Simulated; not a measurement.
# Al2BGe2, a composed functional: a self-consistent calculation at fixed positions

Program: an electronic-structure code (development build), plane waves with its own PAW datasets. The cell is a known structure type with other elements put in, at an estimated volume. It was generated, and needn't be a real material.

## Input

Lengths are in Å, energies in eV and positions fractional. Keys for the starting density, mixing and convergence are left out.

```yaml
crystal:
  lattice:
    - [3.886969, 0.0, 0.0]
    - [-1.943484, 3.366218, 0.0]
    - [0.0, 0.0, 6.180841]
  atoms:
    - { symbol: Al, position: [0.3333, 0.6667, 0.6415] }
    - { symbol: Al, position: [0.6667, 0.3333, 0.3585] }
    - { symbol: B, position: [0.0, 0.0, 0.0] }
    - { symbol: Ge, position: [0.3333, 0.6667, 0.25137] }
    - { symbol: Ge, position: [0.6667, 0.3333, 0.74863] }
kpoints:
  mp_grid: { grid: [5, 5, 3], shift: [0.0, 0.0, 0.5] }
magnetization:
  spin_polarized: false
scf:
  occupations: { method: gaussian, width: 0.024 }
  lower_state_search: "off"
hamiltonian:
  pseudopotentials: { kind: paw }
  xc: { exchange: r2scan, correlation: pbe }
basis:
  ecutwfc: 500
```

## Result

- Free energy: -9837.1398 eV per cell, -1967.4280 eV per atom (its zero depends on the PAW datasets)
- Energy extrapolated to zero smearing: -9837.1394 eV per cell
- Valence electrons: 37
- k-points at the start of the run: 24
- Spin: not polarised

Electrons near each atom are the smooth valence density's integral over a sphere (radii in Å: Al 1.40, B 1.15, Ge 1.40). The spheres may overlap, only waves up to 11 Å⁻¹ are summed, and the values aren't ionic charges.

| Atom | Electrons |
|---|---|
| Al 1 | 2.52 |
| Al 2 | 2.52 |
| B 3 | 2.10 |
| Ge 4 | 13.40 |
| Ge 5 | 13.40 |

Long-wave Fourier components of the smooth valence density, as its integral over the cell times exp(-iG·r), in electrons:

| h k l | d, Å | Re | Im |
|---|---|---|---|
| 0 0 1 | 6.181 | -0.35 | 0.00 |
| 1 0 0 | 3.366 | -9.66 | 0.00 |
| 0 1 0 | 3.366 | -9.66 | 0.00 |
| 1 -1 0 | 3.366 | -9.67 | 0.00 |
| 0 0 2 | 3.090 | -18.7 | 0.00 |
| 0 1 1 | 2.956 | 17.8 | 0.00 |
| 0 1 -1 | 2.956 | -14.4 | 0.00 |
| 1 0 1 | 2.956 | -14.4 | 0.00 |
| 1 0 -1 | 2.956 | 17.8 | 0.00 |
| 1 -1 1 | 2.956 | 17.8 | 0.00 |
| 1 -1 -1 | 2.956 | -14.4 | 0.00 |
| 1 0 2 | 2.276 | 9.00 | 0.00 |
| 1 0 -2 | 2.276 | 8.30 | 0.00 |
| 0 1 2 | 2.276 | 8.30 | 0.00 |

This state isn't known to be the ground state.
